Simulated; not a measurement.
# Fe5Ho, a composed functional: a self-consistent calculation at fixed positions

Program: an electronic-structure code (development build), plane waves with its own PAW datasets. The cell is a known structure type with other elements put in, at an estimated volume. It was generated, and needn't be a real material.

## Input

Lengths are in Å, energies in eV and positions fractional. Keys for the starting density, mixing and convergence are left out.

```yaml
crystal:
  lattice:
    - [2.406989, 4.169024, 0.0]
    - [-2.406989, 4.169024, 0.0]
    - [0.0, 0.0, 4.028023]
  atoms:
    - { symbol: Fe, position: [0.3333, 0.3334, 0.0] }
    - { symbol: Fe, position: [0.6666, 0.6667, 0.0] }
    - { symbol: Fe, position: [0.5, 0.5, 0.5] }
    - { symbol: Fe, position: [0.5, 0.0, 0.5] }
    - { symbol: Fe, position: [0.0, 0.5, 0.5] }
    - { symbol: Ho, position: [0.0, 0.0, 0.0] }
kpoints:
  mp_grid: { grid: [4, 4, 5], shift: [0.0, 0.0, 0.5] }
magnetization:
  spin_polarized: false
scf:
  occupations: { method: fermi_dirac }
  lower_state_search: standard
hamiltonian:
  pseudopotentials: { kind: paw }
  xc: { exchange: r2scan, correlation: pbe }
basis:
  ecutwfc: 500
```

## Result

- Free energy: -33747.8172 eV per cell, -5624.6362 eV per atom (its zero depends on the PAW datasets)
- Energy extrapolated to zero smearing: -33747.4694 eV per cell
- Valence electrons: 101
- k-points at the start of the run: 42 (the crystal's symmetry wasn't imposed)
- Spin: not polarised

Electrons near each atom are the smooth valence density's integral over a sphere (radii in Å: Fe 1.40, Ho 1.40). The spheres may overlap, only waves up to 11 Å⁻¹ are summed, and the values aren't ionic charges.

| Atom | Electrons |
|---|---|
| Fe 1 | 16.06 |
| Fe 2 | 16.06 |
| Fe 3 | 16.13 |
| Fe 4 | 16.13 |
| Fe 5 | 16.13 |
| Ho 6 | 19.06 |

Long-wave Fourier components of the smooth valence density, as its integral over the cell times exp(-iG·r), in electrons:

| h k l | d, Å | Re | Im |
|---|---|---|---|
| 0 1 0 | 4.169 | -10.3 | 0.00 |
| 1 0 0 | 4.169 | -10.3 | 0.00 |
| 1 1 0 | 4.169 | -10.3 | 0.00 |
| 0 0 1 | 4.028 | 2.90 | 0.00 |
| 0 1 1 | 2.897 | 13.2 | 0.00 |
| 0 1 -1 | 2.897 | 13.2 | 0.00 |
| 1 0 1 | 2.897 | 13.2 | 0.00 |
| 1 0 -1 | 2.897 | 13.2 | 0.00 |
| 1 1 1 | 2.897 | 13.2 | 0.00 |
| 1 1 -1 | 2.897 | 13.2 | 0.00 |
| 1 -1 0 | 2.407 | 21.1 | 0.01 |
| 1 2 0 | 2.407 | 21.1 | -0.01 |
| 2 1 0 | 2.407 | 21.1 | 0.01 |
| 0 2 0 | 2.084 | 27.1 | 0.01 |

This state isn't known to be the ground state.
